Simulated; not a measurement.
# Tl6K2Se4, a composed functional: a self-consistent calculation at fixed positions

Program: an electronic-structure code (development build), plane waves with its own PAW datasets. The cell is a known structure type with other elements put in, at an estimated volume. It was generated, and needn't be a real material.

## Input

Lengths are in Å, energies in eV and positions fractional. Keys for the starting density, mixing and convergence are left out.

```yaml
crystal:
  lattice:
    - [0.0, 4.711216, 0.0]
    - [8.924874, -2.355608, 0.0]
    - [4.059706, 0.0, -8.492279]
  atoms:
    - { symbol: Tl, position: [0.68846, 0.37692, 0.55987] }
    - { symbol: Tl, position: [0.31154, 0.62308, 0.44013] }
    - { symbol: K, position: [0.13545, 0.2709, 0.9526] }
    - { symbol: K, position: [0.86455, 0.7291, 0.0474] }
    - { symbol: Tl, position: [0.59465, 0.1893, 0.35129] }
    - { symbol: Tl, position: [0.40535, 0.8107, 0.64871] }
    - { symbol: Se, position: [0.51514, 0.03028, 0.78714] }
    - { symbol: Se, position: [0.48486, 0.96972, 0.21286] }
    - { symbol: Se, position: [0.20383, 0.40766, 0.29386] }
    - { symbol: Se, position: [0.79617, 0.59234, 0.70614] }
    - { symbol: Tl, position: [0.05605, 0.1121, 0.60162] }
    - { symbol: Tl, position: [0.94395, 0.8879, 0.39838] }
kpoints:
  mp_grid: { grid: [4, 3, 2], shift: [0.0, 0.5, 0.5] }
magnetization:
  spin_polarized: false
scf:
  occupations: { method: fermi_dirac, width: 0.0156 }
  lower_state_search: "off"
hamiltonian:
  pseudopotentials: { kind: paw }
  xc:
    exchange: { pbe: { weight: 1.0, kappa: 0.851, mu: 0.1893 } }
    correlation: pbe
basis:
  ecutwfc: 420
```

## Result

- Free energy: -93247.4574 eV per cell, -7770.6214 eV per atom (its zero depends on the PAW datasets)
- Energy extrapolated to zero smearing: -93247.4558 eV per cell
- Valence electrons: 160
- k-points at the start of the run: 12
- Spin: not polarised

Electrons near each atom are the smooth valence density's integral over a sphere (radii in Å: Tl 1.40, K 1.40, Se 1.40). The spheres may overlap, only waves up to 11 Å⁻¹ are summed, and the values aren't ionic charges.

| Atom | Electrons |
|---|---|
| Tl 1 | 11.33 |
| Tl 2 | 11.33 |
| K 3 | 7.80 |
| K 4 | 7.80 |
| Tl 5 | 11.34 |
| Tl 6 | 11.34 |
| Se 7 | 15.02 |
| Se 8 | 15.02 |
| Se 9 | 14.98 |
| Se 10 | 14.98 |
| Tl 11 | 11.34 |
| Tl 12 | 11.34 |

Long-wave Fourier components of the smooth valence density, as its integral over the cell times exp(-iG·r), in electrons:

| h k l | d, Å | Re | Im |
|---|---|---|---|
| 0 0 1 | 8.492 | -40.9 | 0.00 |
| 0 1 0 | 8.052 | 12.2 | 0.00 |
| 0 1 1 | 7.744 | -0.37 | 0.00 |
| 0 1 -1 | 4.885 | 15.0 | 0.00 |
| 0 1 2 | 4.680 | -0.15 | 0.00 |
| 1 0 0 | 4.522 | -15.5 | 0.00 |
| 1 -1 0 | 4.522 | -15.5 | 0.00 |
| 0 2 1 | 4.457 | 21.8 | 0.00 |
| 0 0 2 | 4.246 | -21.4 | 0.00 |
| 1 0 1 | 4.208 | -16.3 | 0.00 |
| 1 -1 -1 | 4.208 | -16.2 | 0.00 |
| 0 2 0 | 4.026 | 12.7 | 0.00 |
| 0 2 2 | 3.872 | -37.2 | 0.00 |
| 1 0 -1 | 3.805 | 18.7 | 0.00 |

This state isn't known to be the ground state.
